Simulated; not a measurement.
# IrRhYSi2, HSE06: a self-consistent calculation at fixed positions

Program: an electronic-structure code (development build), plane waves with its own PAW datasets. The cell is a crystal's, with a point defect. It was generated, and needn't be a real material.

## Input

Lengths are in Å, energies in eV and positions fractional. Keys for the starting density, mixing and convergence are left out.

```yaml
crystal:
  lattice:
    - [0.021284, 4.019884, 0.183192]
    - [4.1708, 0.021284, -0.106568]
    - [2.227166, 1.79518, -4.966696]
  atoms:
    - { symbol: Ir, position: [0.731262, 0.177759, 0.489635] }
    - { symbol: Rh, position: [0.243634, 0.693989, 0.51559] }
    - { symbol: "Y", position: [0.006798, 0.008313, 0.981249] }
    - { symbol: Si, position: [0.363525, 0.391084, 0.26113] }
    - { symbol: Si, position: [0.599944, 0.573955, 0.768067] }
kpoints:
  mp_grid: { grid: [3, 3, 2], shift: [0, 0, 0] }
magnetization:
  spin_polarized: false
scf:
  occupations: { method: fermi_dirac }
hamiltonian:
  pseudopotentials: { kind: paw }
  xc: hse06
basis:
  ecutwfc: 420
```

## Result

The hybrid ran on the mesh above. Its free energy and density were then corrected to a 5×5×4 mesh, by adding the change that a PBE run showed between the two meshes.

- Free energy: -23470.5644 eV per cell, -4694.1129 eV per atom (its zero depends on the PAW datasets)
- Valence electrons: 53
- k-points at the start of the run: 10
- Spin: not polarised

Electrons near each atom are the smooth valence density's integral over a sphere (radii in Å: Ir 1.40, Rh 1.40, Y 1.40, Si 1.40). The spheres may overlap, only waves up to 11 Å⁻¹ are summed, and the values aren't ionic charges.

| Atom | Electrons |
|---|---|
| Ir 1 | 16.32 |
| Rh 2 | 16.68 |
| Y 3 | 8.83 |
| Si 4 | 4.13 |
| Si 5 | 3.97 |

Long-wave Fourier components of the smooth valence density, as its integral over the cell times exp(-iG·r), in electrons:

| h k l | d, Å | Re | Im |
|---|---|---|---|
| 0 0 1 | 4.984 | -20.0 | 1.42 |
| 0 1 1 | 3.918 | 1.74 | -1.37 |
| 1 0 0 | 3.841 | 3.01 | -1.22 |
| 0 1 0 | 3.774 | 4.49 | 0.31 |
| 1 0 1 | 3.607 | 6.89 | 1.19 |
| 1 1 1 | 2.909 | -10.9 | -8.51 |
| 1 -1 0 | 2.868 | -12.1 | 6.44 |
| 1 0 -1 | 2.680 | 4.55 | 0.24 |
| 0 1 2 | 2.667 | 8.94 | 2.93 |
| 1 -1 -1 | 2.602 | 21.1 | -5.83 |
| 1 1 0 | 2.545 | 19.8 | 7.69 |
| 0 1 -1 | 2.534 | 5.56 | -1.22 |
| 0 0 2 | 2.492 | 19.5 | 0.47 |
| 1 1 2 | 2.481 | 18.5 | 7.47 |

This state isn't known to be the ground state.
